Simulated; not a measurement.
# Mg2Mn4O8, PBE: a self-consistent calculation at fixed positions

Program: an electronic-structure code (development build), plane waves with its own PAW datasets. The cell is strained, with displaced atoms. It was generated, and needn't be a real material.

## Input

Lengths are in Å, energies in eV and positions fractional. Keys for the starting density, mixing and convergence are left out.

```yaml
crystal:
  lattice:
    - [0.091328, 5.469142, 0.10779]
    - [5.787251, 0.091328, 0.059746]
    - [2.890863, 2.692866, -4.572816]
  atoms:
    - { symbol: Mg, position: [0.001712, 0.007878, 3.0e-06] }
    - { symbol: Mg, position: [0.757866, 0.239279, 0.503597] }
    - { symbol: Mn, position: [0.864735, 0.628638, 0.757657] }
    - { symbol: Mn, position: [0.366256, 0.625535, 0.255989] }
    - { symbol: Mn, position: [0.37575, 0.624949, 0.755272] }
    - { symbol: Mn, position: [0.385883, 0.140026, 0.240388] }
    - { symbol: O, position: [0.612811, 0.379729, 0.246191] }
    - { symbol: O, position: [0.119247, 0.382049, 0.749637] }
    - { symbol: O, position: [0.129182, 0.375871, 0.249027] }
    - { symbol: O, position: [0.128199, 0.869447, 0.747268] }
    - { symbol: O, position: [0.127226, 0.882578, 0.248237] }
    - { symbol: O, position: [0.629025, 0.383766, 0.742945] }
    - { symbol: O, position: [0.617914, 0.871722, 0.260864] }
    - { symbol: O, position: [0.624012, 0.864846, 0.759195] }
kpoints:
  mp_grid: { grid: [4, 4, 4], shift: [0.5, 0.0, 0.5] }
magnetization:
  spin_polarized: false
scf:
  occupations: { method: fermi_dirac }
  lower_state_search: "off"
hamiltonian:
  pseudopotentials: { kind: paw }
  xc: pbe
basis:
  ecutwfc: 420
```

## Result

- Free energy: -23982.8325 eV per cell, -1713.0595 eV per atom (its zero depends on the PAW datasets)
- Energy extrapolated to zero smearing: -23982.4771 eV per cell
- Valence electrons: 128
- k-points at the start of the run: 32
- Spin: not polarised

Electrons near each atom are the smooth valence density's integral over a sphere (radii in Å: Mg 1.40, Mn 1.40, O 0.95). The spheres may overlap, only waves up to 11 Å⁻¹ are summed, and the values aren't ionic charges.

| Atom | Electrons |
|---|---|
| Mg 1 | 10.67 |
| Mg 2 | 10.51 |
| Mn 3 | 15.07 |
| Mn 4 | 14.92 |
| Mn 5 | 14.99 |
| Mn 6 | 14.99 |
| O 7 | 5.72 |
| O 8 | 5.69 |
| O 9 | 5.72 |
| O 10 | 5.69 |
| O 11 | 5.72 |
| O 12 | 5.69 |
| O 13 | 5.68 |
| O 14 | 5.72 |

Long-wave Fourier components of the smooth valence density, as its integral over the cell times exp(-iG·r), in electrons:

| h k l | d, Å | Re | Im |
|---|---|---|---|
| 0 1 0 | 4.957 | -10.5 | 9.39 |
| 0 1 1 | 4.870 | -11.4 | -9.80 |
| 1 0 0 | 4.792 | -10.2 | -9.31 |
| 0 0 1 | 4.653 | 1.14 | 0.17 |
| 1 0 1 | 4.636 | -11.1 | 9.31 |
| 1 1 1 | 4.037 | 2.06 | -0.50 |
| 1 -1 0 | 3.910 | 1.22 | 1.23 |
| 1 1 0 | 3.115 | 14.5 | 0.64 |
| 1 -1 -1 | 3.014 | 14.3 | -1.94 |
| 1 1 2 | 2.988 | 14.2 | -1.79 |
| 1 -1 1 | 2.974 | 14.1 | -1.34 |
| 0 2 1 | 2.892 | 14.0 | -0.14 |
| 0 1 -1 | 2.757 | 21.5 | 19.9 |
| 1 0 -1 | 2.743 | 21.4 | -20.9 |

This state isn't known to be the ground state.
